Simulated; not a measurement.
# KAg2PS4, PBE: a self-consistent calculation at fixed positions

Program: an electronic-structure code (development build), plane waves with its own PAW datasets. The cell is a slab in vacuum. It was generated, and needn't be a real material.

## Input

Lengths are in Å, energies in eV and positions fractional. Keys for the starting density, mixing and convergence are left out.

```yaml
crystal:
  lattice:
    - [6.217747, 0.0, 0.0]
    - [-0.852206, 6.17746, 0.0]
    - [0.0, 0.0, 20.02879167]
  atoms:
    - { symbol: K, position: [0.096284, 0.924691, 0.57430996] }
    - { symbol: Ag, position: [0.594603, 0.914102, 0.45374904] }
    - { symbol: Ag, position: [0.116208, 0.406155, 0.45613991] }
    - { symbol: P, position: [0.608456, 0.402257, 0.57561094] }
    - { symbol: S, position: [0.219978, 0.056915, 0.42438906] }
    - { symbol: S, position: [0.278636, 0.424917, 0.57488894] }
    - { symbol: S, position: [0.749807, 0.550017, 0.48841665] }
    - { symbol: S, position: [0.648858, 0.064352, 0.57245247] }
kpoints:
  mp_grid: { grid: [3, 3, 1], shift: [0.5, 0.5, 0.0] }
magnetization:
  spin_polarized: false
scf:
  occupations: { method: fermi_dirac }
  lower_state_search: "off"
hamiltonian:
  pseudopotentials: { kind: paw }
  xc: pbe
efield:
  axis: 3
  dipole_correction: true
basis:
  ecutwfc: 420
```

## Result

- Free energy: -21083.7538 eV per cell, -2635.4692 eV per atom (its zero depends on the PAW datasets)
- Energy extrapolated to zero smearing: -21083.7045 eV per cell
- Valence electrons: 76
- k-points at the start of the run: 5
- Spin: not polarised

Electrons near each atom are the smooth valence density's integral over a sphere (radii in Å: K 1.40, Ag 1.40, P 1.39, S 1.32). The spheres may overlap, only waves up to 11 Å⁻¹ are summed, and the values aren't ionic charges.

| Atom | Electrons |
|---|---|
| K 1 | 7.83 |
| Ag 2 | 17.85 |
| Ag 3 | 17.93 |
| P 4 | 4.88 |
| S 5 | 5.09 |
| S 6 | 5.35 |
| S 7 | 5.32 |
| S 8 | 5.30 |

Long-wave Fourier components of the smooth valence density, as its integral over the cell times exp(-iG·r), in electrons:

| h k l | d, Å | Re | Im |
|---|---|---|---|
| 0 0 1 | 20.029 | -70.0 | -2.20 |
| 0 0 2 | 10.014 | 53.8 | 5.57 |
| 0 0 3 | 6.676 | -32.3 | -10.5 |
| 0 1 0 | 6.178 | 4.23 | -4.09 |
| 1 0 0 | 6.159 | -1.22 | -4.62 |
| 0 1 1 | 5.903 | -2.73 | 2.87 |
| 0 1 -1 | 5.903 | -3.84 | 4.03 |
| 1 0 1 | 5.887 | 0.04 | 3.57 |
| 1 0 -1 | 5.887 | 2.06 | 3.85 |
| 0 1 2 | 5.258 | -0.09 | -1.11 |
| 0 1 -2 | 5.258 | 1.60 | -2.54 |
| 1 0 2 | 5.247 | 0.94 | -1.32 |
| 1 0 -2 | 5.247 | -2.23 | -1.32 |
| 0 0 4 | 5.007 | 11.0 | 16.3 |

This state isn't known to be the ground state.
